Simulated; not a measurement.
# K2BiHfO6, a composed functional: a self-consistent calculation at fixed positions

Program: an electronic-structure code (development build), plane waves with its own PAW datasets. The cell is a known structure type with other elements put in, at an estimated volume. It was generated, and needn't be a real material.

## Input

Lengths are in Å, energies in eV and positions fractional. Keys for the starting density, mixing and convergence are left out.

```yaml
crystal:
  lattice:
    - [-4.166673, 4.166693, 0.0]
    - [4.166673, 0.0, 4.166693]
    - [4.166673, 4.166693, 0.0]
  atoms:
    - { symbol: K, position: [0.25, 0.5, 0.25] }
    - { symbol: K, position: [0.75, 0.5, 0.75] }
    - { symbol: Bi, position: [0.0, 0.0, 0.0] }
    - { symbol: Hf, position: [0.5, 0.0, 0.5] }
    - { symbol: O, position: [0.73129, 0.0, 0.26871] }
    - { symbol: O, position: [0.26871, 0.0, 0.26871] }
    - { symbol: O, position: [0.26871, 0.0, 0.73129] }
    - { symbol: O, position: [0.73129, 0.0, 0.73129] }
    - { symbol: O, position: [0.26871, 0.53742, 0.73129] }
    - { symbol: O, position: [0.73129, 0.46258, 0.26871] }
kpoints:
  mp_grid: { grid: [4, 4, 4], shift: [0.0, 0.0, 0.0] }
magnetization:
  spin_polarized: false
scf:
  occupations: { method: fermi_dirac, width: 0.0417 }
  lower_state_search: "off"
hamiltonian:
  pseudopotentials: { kind: paw }
  xc: { exchange: r2scan, correlation: pbe }
basis:
  ecutwfc: 500
```

## Result

- Free energy: -34639.2547 eV per cell, -3463.9255 eV per atom (its zero depends on the PAW datasets)
- Energy extrapolated to zero smearing: -34639.2318 eV per cell
- Valence electrons: 95
- k-points at the start of the run: 8
- Spin: not polarised

Electrons near each atom are the smooth valence density's integral over a sphere (radii in Å: K 1.40, Bi 1.40, Hf 1.40, O 0.95). The spheres may overlap, only waves up to 11 Å⁻¹ are summed, and the values aren't ionic charges.

| Atom | Electrons |
|---|---|
| K 1 | 7.87 |
| K 2 | 7.87 |
| Bi 3 | 12.62 |
| Hf 4 | 25.43 |
| O 5 | 5.71 |
| O 6 | 5.71 |
| O 7 | 5.71 |
| O 8 | 5.71 |
| O 9 | 5.71 |
| O 10 | 5.71 |

Long-wave Fourier components of the smooth valence density, as its integral over the cell times exp(-iG·r), in electrons:

| h k l | d, Å | Re | Im |
|---|---|---|---|
| 0 0 1 | 4.811 | -14.5 | 0.00 |
| 0 1 1 | 4.811 | -14.5 | 0.00 |
| 1 0 0 | 4.811 | -14.5 | 0.00 |
| 1 -1 0 | 4.811 | -14.5 | 0.00 |
| 1 -1 -1 | 4.167 | 28.6 | 0.00 |
| 0 1 0 | 4.167 | 28.6 | 0.00 |
| 1 0 1 | 4.167 | 28.6 | 0.00 |
| 0 1 2 | 2.946 | 26.2 | 0.00 |
| 1 0 -1 | 2.946 | 26.2 | 0.00 |
| 1 -2 -1 | 2.946 | 26.2 | 0.00 |
| 2 -1 0 | 2.946 | 26.2 | 0.00 |
| 1 1 1 | 2.946 | 26.2 | 0.00 |
| 1 -1 1 | 2.946 | 26.2 | 0.00 |
| 1 -2 -2 | 2.513 | -8.02 | 0.00 |

This state isn't known to be the ground state.
